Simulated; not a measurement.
# B3BiO6, PBE: a self-consistent calculation at fixed positions

Program: an electronic-structure code (development build), plane waves with its own PAW datasets. The cell is a slab in vacuum. It was generated, and needn't be a real material.

## Input

Lengths are in Å, energies in eV and positions fractional. Keys for the starting density, mixing and convergence are left out.

```yaml
crystal:
  lattice:
    - [4.337008, 0.0, 0.0]
    - [1.317229, 6.492511, 0.0]
    - [0.0, 0.0, 19.17606899]
  atoms:
    - { symbol: B, position: [0.570938, 0.589956, 0.57430488] }
    - { symbol: B, position: [0.35249, 0.339024, 0.48635646] }
    - { symbol: B, position: [0.983494, 0.773821, 0.59635498] }
    - { symbol: Bi, position: [0.029826, 0.003373, 0.41906461] }
    - { symbol: O, position: [0.477849, 0.513874, 0.50315972] }
    - { symbol: O, position: [0.866814, 0.626375, 0.56830216] }
    - { symbol: O, position: [0.287818, 0.192815, 0.52950793] }
    - { symbol: O, position: [0.511417, 0.888947, 0.40364502] }
    - { symbol: O, position: [0.312915, 0.763316, 0.59597493] }
    - { symbol: O, position: [0.241897, 0.329168, 0.41306118] }
kpoints:
  mp_grid: { grid: [4, 3, 1], shift: [0.5, 0.5, 0.0] }
magnetization:
  spin_polarized: false
scf:
  occupations: { method: fermi_dirac }
hamiltonian:
  pseudopotentials: { kind: paw }
  xc: pbe
basis:
  ecutwfc: 420
efield:
  axis: 3
  dipole_correction: true
  amplitude: 0.04
```

## Result

- Free energy: -16264.7967 eV per cell, -1626.4797 eV per atom (its zero depends on the PAW datasets)
- Energy extrapolated to zero smearing: -16264.6651 eV per cell
- Valence electrons: 60
- k-points at the start of the run: 6
- Spin: not polarised

Electrons near each atom are the smooth valence density's integral over a sphere (radii in Å: B 1.15, Bi 1.40, O 0.95). The spheres may overlap, only waves up to 11 Å⁻¹ are summed, and the values aren't ionic charges.

| Atom | Electrons |
|---|---|
| B 1 | 4.31 |
| B 2 | 4.90 |
| B 3 | 4.28 |
| Bi 4 | 12.53 |
| O 5 | 5.84 |
| O 6 | 6.05 |
| O 7 | 5.72 |
| O 8 | 5.48 |
| O 9 | 5.85 |
| O 10 | 5.58 |

Long-wave Fourier components of the smooth valence density, as the integral over the cell of the density times exp(-iG·r), in electrons:

| h k l | d, Å | Re | Im |
|---|---|---|---|
| 0 0 1 | 19.176 | -52.9 | -3.92 |
| 0 0 2 | 9.588 | 34.5 | 6.09 |
| 0 1 0 | 6.492 | 4.18 | 4.63 |
| 0 0 3 | 6.392 | -11.7 | -5.53 |
| 0 1 1 | 6.150 | -8.95 | -11.4 |
| 0 1 -1 | 6.150 | 3.89 | 5.58 |
| 0 1 2 | 5.376 | 8.83 | 12.8 |
| 0 1 -2 | 5.376 | -12.1 | -15.6 |
| 0 0 4 | 4.794 | -7.76 | 2.42 |
| 0 1 3 | 4.555 | -4.31 | -9.10 |
| 0 1 -3 | 4.555 | 17.3 | 21.9 |
| 1 0 0 | 4.250 | -1.00 | -14.3 |
| 1 0 1 | 4.150 | -0.39 | 11.1 |
| 1 0 -1 | 4.150 | 3.20 | 14.2 |

This state isn't known to be the ground state.
